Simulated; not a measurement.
# Ce2As4Cu2, a composed functional: a self-consistent calculation at fixed positions

Program: an electronic-structure code (development build), plane waves with its own PAW datasets. The cell is a known structure type with other elements put in, at an estimated volume. It was generated, and needn't be a real material.

## Input

Lengths are in Å, energies in eV and positions fractional. Keys for the starting density, mixing and convergence are left out.

```yaml
crystal:
  lattice:
    - [3.91109124, 0.0, 0.0]
    - [0.0, 3.91109124, 0.0]
    - [0.0, 0.0, 9.92661175]
  atoms:
    - { symbol: Ce, position: [0.25, 0.25, 0.23803] }
    - { symbol: Ce, position: [0.75, 0.75, 0.76197] }
    - { symbol: As, position: [0.75, 0.25, 0.0] }
    - { symbol: As, position: [0.25, 0.75, 0.0] }
    - { symbol: As, position: [0.75, 0.75, 0.34006] }
    - { symbol: As, position: [0.25, 0.25, 0.65994] }
    - { symbol: Cu, position: [0.75, 0.25, 0.5] }
    - { symbol: Cu, position: [0.25, 0.75, 0.5] }
kpoints:
  mp_grid: { grid: [5, 5, 2], shift: [0.0, 0.0, 0.0] }
magnetization:
  spin_polarized: false
scf:
  occupations: { method: gaussian, width: 0.0412 }
  lower_state_search: "off"
hamiltonian:
  pseudopotentials: { kind: paw }
  xc: { exchange: { b88: 0.9, slater: 0.1 }, correlation: lda }
basis:
  ecutwfc: 420
```

## Result

- Free energy: -46157.1602 eV per cell, -5769.6450 eV per atom (its zero depends on the PAW datasets)
- Energy extrapolated to zero smearing: -46157.1549 eV per cell
- Valence electrons: 122
- k-points at the start of the run: 12
- Spin: not polarised

Electrons near each atom are the smooth valence density's integral over a sphere (radii in Å: Ce 1.40, As 1.40, Cu 1.40). The spheres may overlap, only waves up to 11 Å⁻¹ are summed, and the values aren't ionic charges.

| Atom | Electrons |
|---|---|
| Ce 1 | 9.43 |
| Ce 2 | 9.43 |
| As 3 | 14.11 |
| As 4 | 14.11 |
| As 5 | 14.44 |
| As 6 | 14.44 |
| Cu 7 | 18.71 |
| Cu 8 | 18.71 |

Long-wave Fourier components of the smooth valence density, as its integral over the cell times exp(-iG·r), in electrons:

| h k l | d, Å | Re | Im |
|---|---|---|---|
| 0 0 1 | 9.927 | -22.0 | 0.00 |
| 0 0 2 | 4.963 | 32.6 | 0.00 |
| 0 1 1 | 3.639 | 7.01 | 0.00 |
| 0 1 -1 | 3.639 | -7.01 | 0.00 |
| 1 0 1 | 3.639 | 7.01 | 0.00 |
| 1 0 -1 | 3.639 | -7.01 | 0.00 |
| 0 0 3 | 3.309 | 9.92 | 0.00 |
| 0 1 2 | 3.072 | -20.1 | 0.00 |
| 0 1 -2 | 3.072 | 20.1 | 0.00 |
| 1 0 2 | 3.072 | -20.1 | 0.00 |
| 1 0 -2 | 3.072 | 20.1 | 0.00 |
| 1 1 0 | 2.766 | 20.3 | 0.00 |
| 1 -1 0 | 2.766 | -20.3 | 0.00 |
| 1 1 1 | 2.664 | 0.44 | 0.00 |

This state isn't known to be the ground state.
